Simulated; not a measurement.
# Ag12Tl4, r2SCAN: a self-consistent calculation at fixed positions

Program: an electronic-structure code (development build), plane waves with its own PAW datasets. The cell is a known structure type with other elements put in, at an estimated volume. It was generated, and needn't be a real material.

## Input

Lengths are in Å, energies in eV and positions fractional. Keys for the starting density, mixing and convergence are left out.

```yaml
crystal:
  lattice:
    - [6.782928, 0.0, 0.0]
    - [0.0, 8.457361, 0.0]
    - [0.0, 0.0, 5.868466]
  atoms:
    - { symbol: Ag, position: [0.0264, 0.25, 0.87] }
    - { symbol: Ag, position: [0.4736, 0.75, 0.37] }
    - { symbol: Ag, position: [0.5264, 0.25, 0.63] }
    - { symbol: Ag, position: [0.9736, 0.75, 0.13] }
    - { symbol: Tl, position: [0.8834, 0.25, 0.455] }
    - { symbol: Tl, position: [0.6166, 0.75, 0.955] }
    - { symbol: Tl, position: [0.3834, 0.25, 0.045] }
    - { symbol: Tl, position: [0.1166, 0.75, 0.545] }
    - { symbol: Ag, position: [0.1763, 0.0636, 0.3373] }
    - { symbol: Ag, position: [0.3237, 0.9364, 0.8373] }
    - { symbol: Ag, position: [0.6763, 0.4364, 0.1627] }
    - { symbol: Ag, position: [0.8237, 0.5636, 0.6627] }
    - { symbol: Ag, position: [0.8237, 0.9364, 0.6627] }
    - { symbol: Ag, position: [0.6763, 0.0636, 0.1627] }
    - { symbol: Ag, position: [0.3237, 0.5636, 0.8373] }
    - { symbol: Ag, position: [0.1763, 0.4364, 0.3373] }
kpoints:
  mp_grid: { grid: [3, 2, 3], shift: [0.5, 0.0, 0.0] }
magnetization:
  spin_polarized: false
scf:
  occupations: { method: fermi_dirac }
  lower_state_search: "off"
hamiltonian:
  pseudopotentials: { kind: paw }
  xc: r2scan
basis:
  ecutwfc: 500
```

## Result

- Free energy: -137074.9145 eV per cell, -8567.1822 eV per atom (its zero depends on the PAW datasets)
- Energy extrapolated to zero smearing: -137074.8537 eV per cell
- Valence electrons: 280
- k-points at the start of the run: 8
- Spin: not polarised

Electrons near each atom are the smooth valence density's integral over a sphere (radii in Å: Ag 1.40, Tl 1.40). The spheres may overlap, only waves up to 11 Å⁻¹ are summed, and the values aren't ionic charges.

| Atom | Electrons |
|---|---|
| Ag 1 | 18.03 |
| Ag 2 | 18.03 |
| Ag 3 | 18.03 |
| Ag 4 | 18.03 |
| Tl 5 | 11.61 |
| Tl 6 | 11.61 |
| Tl 7 | 11.61 |
| Tl 8 | 11.61 |
| Ag 9 | 18.05 |
| Ag 10 | 18.05 |
| Ag 11 | 18.05 |
| Ag 12 | 18.05 |
| Ag 13 | 18.05 |
| Ag 14 | 18.05 |
| Ag 15 | 18.05 |
| Ag 16 | 18.05 |

Long-wave Fourier components of the smooth valence density, as its integral over the cell times exp(-iG·r), in electrons:

| h k l | d, Å | Re | Im |
|---|---|---|---|
| 0 1 1 | 4.821 | -6.88 | 0.00 |
| 0 1 -1 | 4.821 | 6.88 | 0.00 |
| 1 0 1 | 4.438 | -14.0 | 0.00 |
| 1 0 -1 | 4.438 | -14.0 | 0.00 |
| 0 2 0 | 4.229 | -12.7 | 0.00 |
| 1 1 1 | 3.930 | -7.69 | 0.00 |
| 1 1 -1 | 3.930 | -7.69 | 0.00 |
| 1 -1 1 | 3.930 | 7.69 | 0.00 |
| 1 -1 -1 | 3.930 | 7.69 | 0.00 |
| 2 0 0 | 3.392 | -10.7 | 0.00 |
| 2 1 0 | 3.148 | -20.8 | 0.00 |
| 2 -1 0 | 3.148 | 20.8 | 0.00 |
| 1 2 1 | 3.062 | -31.1 | 0.00 |
| 1 2 -1 | 3.062 | -31.1 | 0.00 |

This state isn't known to be the ground state.
